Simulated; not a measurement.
# Te2K2F8, r2SCAN: a self-consistent calculation at fixed positions

Program: an electronic-structure code (development build), plane waves with its own PAW datasets. The cell is a known structure type with other elements put in, at an estimated volume, with no exact symmetry. It was generated, and needn't be a real material.

## Input

Lengths are in Å, energies in eV and positions fractional. Keys for the starting density, mixing and convergence are left out.

```yaml
crystal:
  lattice:
    - [-0.00245642, 5.94063911, 0.00251178]
    - [5.9198065, -0.00245642, 0.00048634]
    - [2.95823367, 2.96681582, -5.37906786]
  atoms:
    - { symbol: Te, position: [0.493204, 0.016093, 0.991682] }
    - { symbol: Te, position: [0.995312, 0.509654, 0.0025] }
    - { symbol: K, position: [0.742614, 0.761667, 0.507168] }
    - { symbol: K, position: [0.255698, 0.279897, 0.467322] }
    - { symbol: F, position: [0.559714, 0.03387, 0.253224] }
    - { symbol: F, position: [0.027505, 0.212202, 0.23945] }
    - { symbol: F, position: [0.232869, 0.715153, 0.247471] }
    - { symbol: F, position: [0.747112, 0.528538, 0.238677] }
    - { symbol: F, position: [0.953414, 0.789281, 0.761461] }
    - { symbol: F, position: [0.445183, 0.921844, 0.797059] }
    - { symbol: F, position: [0.255964, 0.462888, 0.762279] }
    - { symbol: F, position: [0.777231, 0.301665, 0.749553] }
kpoints:
  mp_grid: { grid: [4, 4, 4], shift: [0.5, 0.5, 0.5] }
magnetization:
  spin_polarized: false
scf:
  occupations: { method: fermi_dirac }
  lower_state_search: "off"
hamiltonian:
  pseudopotentials: { kind: paw }
  xc: r2scan
basis:
  ecutwfc: 500
```

## Result

- Free energy: -23551.4502 eV per cell, -1962.6209 eV per atom (its zero depends on the PAW datasets)
- Energy extrapolated to zero smearing: -23551.3255 eV per cell
- Valence electrons: 106
- k-points at the start of the run: 32
- Spin: not polarised

Electrons near each atom are the smooth valence density's integral over a sphere (radii in Å: Te 1.40, K 1.40, F 0.96). The spheres may overlap, only waves up to 11 Å⁻¹ are summed, and the values aren't ionic charges.

| Atom | Electrons |
|---|---|
| Te 1 | 15.08 |
| Te 2 | 15.67 |
| K 3 | 7.91 |
| K 4 | 7.89 |
| F 5 | 6.77 |
| F 6 | 6.83 |
| F 7 | 6.83 |
| F 8 | 6.95 |
| F 9 | 6.82 |
| F 10 | 6.89 |
| F 11 | 6.85 |
| F 12 | 6.82 |

Long-wave Fourier components of the smooth valence density, as its integral over the cell times exp(-iG·r), in electrons:

| h k l | d, Å | Re | Im |
|---|---|---|---|
| 0 0 1 | 5.381 | 15.3 | -0.99 |
| 1 0 0 | 5.203 | 1.32 | 0.67 |
| 1 0 1 | 5.199 | -0.42 | -1.58 |
| 0 1 0 | 5.187 | -1.77 | 1.10 |
| 0 1 1 | 5.186 | -1.85 | -0.16 |
| 1 -1 0 | 4.195 | -26.3 | 1.02 |
| 1 1 1 | 4.191 | -23.2 | -1.27 |
| 1 -1 -1 | 3.309 | -32.6 | -3.75 |
| 1 1 0 | 3.308 | -30.9 | 0.40 |
| 1 -1 1 | 3.308 | -30.7 | -3.38 |
| 1 1 2 | 3.305 | -32.4 | -1.57 |
| 1 0 -1 | 3.072 | -0.34 | -0.66 |
| 1 0 2 | 3.070 | 1.86 | -5.30 |
| 0 1 -1 | 3.068 | 3.95 | 0.74 |

This state isn't known to be the ground state.
